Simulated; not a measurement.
# Ag2Be4, a composed functional: a self-consistent calculation at fixed positions

Program: an electronic-structure code (development build), plane waves with its own PAW datasets. The cell is strained, with displaced atoms. It was generated, and needn't be a real material.

## Input

Lengths are in Å, energies in eV and positions fractional. Keys for the starting density, mixing and convergence are left out.

```yaml
crystal:
  lattice:
    - [-0.087109, 3.087, 3.110124]
    - [3.040614, -0.054365, 3.07738]
    - [3.040761, 3.054403, -0.054512]
  atoms:
    - { symbol: Ag, position: [0.010233, 0.021158, 0.978534] }
    - { symbol: Ag, position: [0.272941, 0.266954, 0.207078] }
    - { symbol: Be, position: [0.606169, 0.631643, 0.651653] }
    - { symbol: Be, position: [0.112104, 0.625224, 0.595111] }
    - { symbol: Be, position: [0.612372, 0.642813, 0.111928] }
    - { symbol: Be, position: [0.653032, 0.081708, 0.623787] }
kpoints:
  mp_grid: { grid: [5, 5, 5], shift: [0.5, 0.5, 0.5] }
magnetization:
  spin_polarized: false
scf:
  occupations: { method: fermi_dirac }
  lower_state_search: "off"
hamiltonian:
  pseudopotentials: { kind: paw }
  xc:
    exchange: { pbe: { weight: 1.0, kappa: 0.63, mu: 0.1723 } }
    correlation: { pbe: { weight: 1.0, beta: 0.0547 } }
basis:
  ecutwfc: 420
```

## Result

- Free energy: -15475.7128 eV per cell, -2579.2855 eV per atom (its zero depends on the PAW datasets)
- Energy extrapolated to zero smearing: -15475.6979 eV per cell
- Valence electrons: 46
- k-points at the start of the run: 63
- Spin: not polarised

Electrons near each atom are the smooth valence density's integral over a sphere (radii in Å: Ag 1.40, Be 1.31). The spheres may overlap, only waves up to 11 Å⁻¹ are summed, and the values aren't ionic charges.

| Atom | Electrons |
|---|---|
| Ag 1 | 18.53 |
| Ag 2 | 18.51 |
| Be 3 | 2.43 |
| Be 4 | 2.37 |
| Be 5 | 2.38 |
| Be 6 | 2.39 |

Long-wave Fourier components of the smooth valence density, as its integral over the cell times exp(-iG·r), in electrons:

| h k l | d, Å | Re | Im |
|---|---|---|---|
| 1 0 0 | 3.639 | 10.9 | -13.6 |
| 0 1 0 | 3.588 | 11.5 | -14.3 |
| 0 0 1 | 3.588 | 16.5 | -10.4 |
| 1 1 1 | 3.505 | 12.8 | 11.5 |
| 1 1 0 | 3.120 | 0.02 | 0.67 |
| 1 0 1 | 3.097 | -0.44 | -0.74 |
| 0 1 1 | 3.082 | -0.06 | -2.07 |
| 1 0 -1 | 2.224 | 18.1 | -5.66 |
| 1 -1 0 | 2.216 | 19.0 | 0.45 |
| 0 1 -1 | 2.206 | 17.9 | -5.99 |
| 2 1 1 | 2.190 | 18.6 | -2.36 |
| 1 2 1 | 2.162 | 18.2 | -2.59 |
| 1 1 2 | 2.154 | 17.9 | 3.38 |
| 2 1 0 | 1.894 | 10.3 | 5.06 |

This state isn't known to be the ground state.
